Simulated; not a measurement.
# C4PtRb4, r2SCAN: a self-consistent calculation at fixed positions

Program: an electronic-structure code (development build), plane waves with its own PAW datasets. The cell is a crystal's, with a point defect. It was generated, and needn't be a real material.

## Input

Lengths are in Å, energies in eV and positions fractional. Keys for the starting density, mixing and convergence are left out.

```yaml
crystal:
  lattice:
    - [5.223046, -0.074584, 0.066313]
    - [-2.611584, 4.458311, 5.138909]
    - [2.740645, -4.437687, 5.186868]
  atoms:
    - { symbol: C, position: [0.998814, 0.17661, 0.190324] }
    - { symbol: C, position: [0.022424, 0.704282, 0.7025] }
    - { symbol: C, position: [0.009882, 0.313059, 0.308483] }
    - { symbol: C, position: [0.980708, 0.824498, 0.824789] }
    - { symbol: Pt, position: [0.998722, 0.003042, 0.990867] }
    - { symbol: Rb, position: [0.330657, 0.964789, 0.314869] }
    - { symbol: Rb, position: [0.313911, 0.449977, 0.813331] }
    - { symbol: Rb, position: [0.689596, 0.537942, 0.193093] }
    - { symbol: Rb, position: [0.675507, 0.014491, 0.682769] }
kpoints:
  mp_grid: { grid: [4, 3, 3], shift: [0.0, 0.5, 0.0] }
magnetization:
  spin_polarized: false
scf:
  occupations: { method: fermi_dirac }
  lower_state_search: "off"
hamiltonian:
  pseudopotentials: { kind: paw }
  xc: r2scan
basis:
  ecutwfc: 500
```

## Result

- Free energy: -26653.9343 eV per cell, -2961.5483 eV per atom (its zero depends on the PAW datasets)
- Energy extrapolated to zero smearing: -26653.9343 eV per cell
- Valence electrons: 70
- k-points at the start of the run: 19
- Spin: not polarised

Electrons near each atom are the smooth valence density's integral over a sphere (radii in Å: C 1.06, Pt 1.40, Rb 1.40). The spheres may overlap, only waves up to 11 Å⁻¹ are summed, and the values aren't ionic charges.

| Atom | Electrons |
|---|---|
| C 1 | 4.30 |
| C 2 | 4.15 |
| C 3 | 4.01 |
| C 4 | 4.65 |
| Pt 5 | 17.70 |
| Rb 6 | 7.49 |
| Rb 7 | 7.49 |
| Rb 8 | 7.48 |
| Rb 9 | 7.50 |

Long-wave Fourier components of the smooth valence density, as its integral over the cell times exp(-iG·r), in electrons:

| h k l | d, Å | Re | Im |
|---|---|---|---|
| 0 1 0 | 6.721 | 17.4 | 0.23 |
| 0 0 1 | 6.690 | 16.2 | 0.75 |
| 0 1 1 | 5.162 | 0.73 | 1.00 |
| 1 0 1 | 4.707 | 16.1 | 1.13 |
| 1 -1 0 | 4.612 | 15.3 | 1.00 |
| 1 -1 1 | 4.550 | 15.6 | 1.67 |
| 1 0 0 | 4.436 | 17.1 | -0.01 |
| 0 1 -1 | 4.409 | 13.6 | -1.74 |
| 1 0 2 | 3.447 | 22.5 | 1.87 |
| 1 1 1 | 3.405 | -11.4 | 0.90 |
| 1 -2 0 | 3.381 | -9.39 | 2.04 |
| 0 2 0 | 3.360 | 22.1 | 1.79 |
| 0 0 2 | 3.345 | -9.08 | 2.14 |
| 1 -1 -1 | 3.325 | 23.3 | -1.76 |

This state isn't known to be the ground state.
